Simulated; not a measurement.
# LaS2Rb, r2SCAN: a self-consistent calculation at fixed positions

Program: an electronic-structure code (development build), plane waves with its own PAW datasets. The cell is strained, with displaced atoms. It was generated, and needn't be a real material.

## Input

Lengths are in Å, energies in eV and positions fractional. Keys for the starting density, mixing and convergence are left out.

```yaml
crystal:
  lattice:
    - [4.18668, -0.012584, -0.006288]
    - [-2.104238, 3.63466, -0.003086]
    - [-2.10816, 1.20295, 7.460154]
  atoms:
    - { symbol: La, position: [0.534892, 0.519396, 0.495876] }
    - { symbol: S, position: [0.205886, 0.729315, 0.696406] }
    - { symbol: S, position: [0.798111, 0.274787, 0.291373] }
    - { symbol: Rb, position: [0.001439, 0.038825, 0.992069] }
kpoints:
  mp_grid: { grid: [5, 5, 3], shift: [0.0, 0.5, 0.5] }
magnetization:
  spin_polarized: false
scf:
  occupations: { method: fermi_dirac }
  lower_state_search: "off"
hamiltonian:
  pseudopotentials: { kind: paw }
  xc: r2scan
basis:
  ecutwfc: 500
```

## Result

- Free energy: -11362.7023 eV per cell, -2840.6756 eV per atom (its zero depends on the PAW datasets)
- Energy extrapolated to zero smearing: -11362.7023 eV per cell
- Valence electrons: 32
- k-points at the start of the run: 38
- Spin: not polarised

Electrons near each atom are the smooth valence density's integral over a sphere (radii in Å: La 1.40, S 1.32, Rb 1.40). The spheres may overlap, only waves up to 11 Å⁻¹ are summed, and the values aren't ionic charges.

| Atom | Electrons |
|---|---|
| La 1 | 8.22 |
| S 2 | 5.46 |
| S 3 | 5.42 |
| Rb 4 | 7.50 |

Long-wave Fourier components of the smooth valence density, as its integral over the cell times exp(-iG·r), in electrons:

| h k l | d, Å | Re | Im |
|---|---|---|---|
| 0 0 1 | 7.459 | -4.51 | 0.01 |
| 0 0 2 | 3.729 | 4.59 | 0.34 |
| 1 -1 -1 | 3.589 | 0.98 | 1.54 |
| 0 1 0 | 3.583 | -1.19 | -0.58 |
| 1 0 0 | 3.568 | 2.13 | 1.06 |
| 1 -1 0 | 3.457 | 3.04 | 0.65 |
| 0 1 1 | 3.448 | 3.66 | -1.59 |
| 1 0 -1 | 3.446 | 2.97 | -1.16 |
| 1 -1 -2 | 3.050 | 13.4 | -0.42 |
| 0 1 -1 | 3.049 | 13.8 | -2.12 |
| 1 0 1 | 3.031 | 12.8 | -0.47 |
| 1 -1 1 | 2.821 | 2.19 | 1.43 |
| 1 0 -2 | 2.819 | 1.82 | 0.44 |
| 0 1 2 | 2.814 | 3.44 | -0.09 |

This state isn't known to be the ground state.
